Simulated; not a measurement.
# Ba2CoO6W, r2SCAN: a self-consistent calculation at fixed positions

Program: an electronic-structure code (development build), plane waves with its own PAW datasets. The cell is strained, with displaced atoms. It was generated, and needn't be a real material.

## Input

Lengths are in Å, energies in eV and positions fractional. Keys for the starting density, mixing and convergence are left out.

```yaml
crystal:
  lattice:
    - [-0.0499, 4.059211, 4.00291]
    - [4.165449, -0.044856, 3.997867]
    - [4.187558, 4.076276, -0.066966]
  atoms:
    - { symbol: Ba, position: [0.257608, 0.267241, 0.205385] }
    - { symbol: Ba, position: [0.745212, 0.756202, 0.738733] }
    - { symbol: Co, position: [0.006073, 0.025479, 0.97884] }
    - { symbol: O, position: [0.724542, 0.261265, 0.280859] }
    - { symbol: O, position: [0.265158, 0.739869, 0.237866] }
    - { symbol: O, position: [0.253679, 0.750741, 0.735375] }
    - { symbol: O, position: [0.735833, 0.247424, 0.731622] }
    - { symbol: O, position: [0.27006, 0.259611, 0.729183] }
    - { symbol: O, position: [0.723495, 0.727399, 0.282527] }
    - { symbol: W, position: [0.479757, 0.532431, 0.497396] }
kpoints:
  mp_grid: { grid: [4, 4, 4], shift: [0.0, 0.5, 0.5] }
magnetization:
  spin_polarized: false
scf:
  occupations: { method: gaussian, width: 0.0718 }
  lower_state_search: "off"
hamiltonian:
  pseudopotentials: { kind: paw }
  xc: r2scan
total_charge: 2
basis:
  ecutwfc: 500
```

## Result

- Free energy: -30897.4088 eV per cell, -3089.7409 eV per atom (its zero depends on the PAW datasets)
- Energy extrapolated to zero smearing: -30897.3890 eV per cell
- Valence electrons: 85
- k-points at the start of the run: 32
- Spin: not polarised

Electrons near each atom are the smooth valence density's integral over a sphere (radii in Å: Ba 1.40, Co 1.39, O 0.95, W 1.40). The spheres may overlap, only waves up to 11 Å⁻¹ are summed, and the values aren't ionic charges.

| Atom | Electrons |
|---|---|
| Ba 1 | 7.29 |
| Ba 2 | 7.28 |
| Co 3 | 16.01 |
| O 4 | 5.54 |
| O 5 | 5.63 |
| O 6 | 5.66 |
| O 7 | 5.58 |
| O 8 | 5.64 |
| O 9 | 5.74 |
| W 10 | 13.22 |

Long-wave Fourier components of the smooth valence density, as its integral over the cell times exp(-iG·r), in electrons:

| h k l | d, Å | Re | Im |
|---|---|---|---|
| 0 0 1 | 4.784 | 1.97 | 2.13 |
| 1 0 0 | 4.755 | 0.42 | -1.95 |
| 0 1 0 | 4.749 | 2.29 | -0.27 |
| 1 1 1 | 4.679 | 1.33 | -0.52 |
| 0 1 1 | 4.201 | 22.8 | -0.90 |
| 1 0 1 | 4.090 | 22.9 | -0.08 |
| 1 1 0 | 4.033 | 22.8 | -2.52 |
| 1 -1 0 | 2.941 | 16.5 | 3.47 |
| 1 0 -1 | 2.935 | 17.1 | -4.92 |
| 1 1 2 | 2.920 | 16.9 | 0.73 |
| 0 1 -1 | 2.894 | 15.9 | -6.66 |
| 1 2 1 | 2.884 | 16.0 | -2.98 |
| 2 1 1 | 2.850 | 16.5 | -1.38 |
| 1 -1 -1 | 2.531 | 5.95 | -1.55 |

This state isn't known to be the ground state.
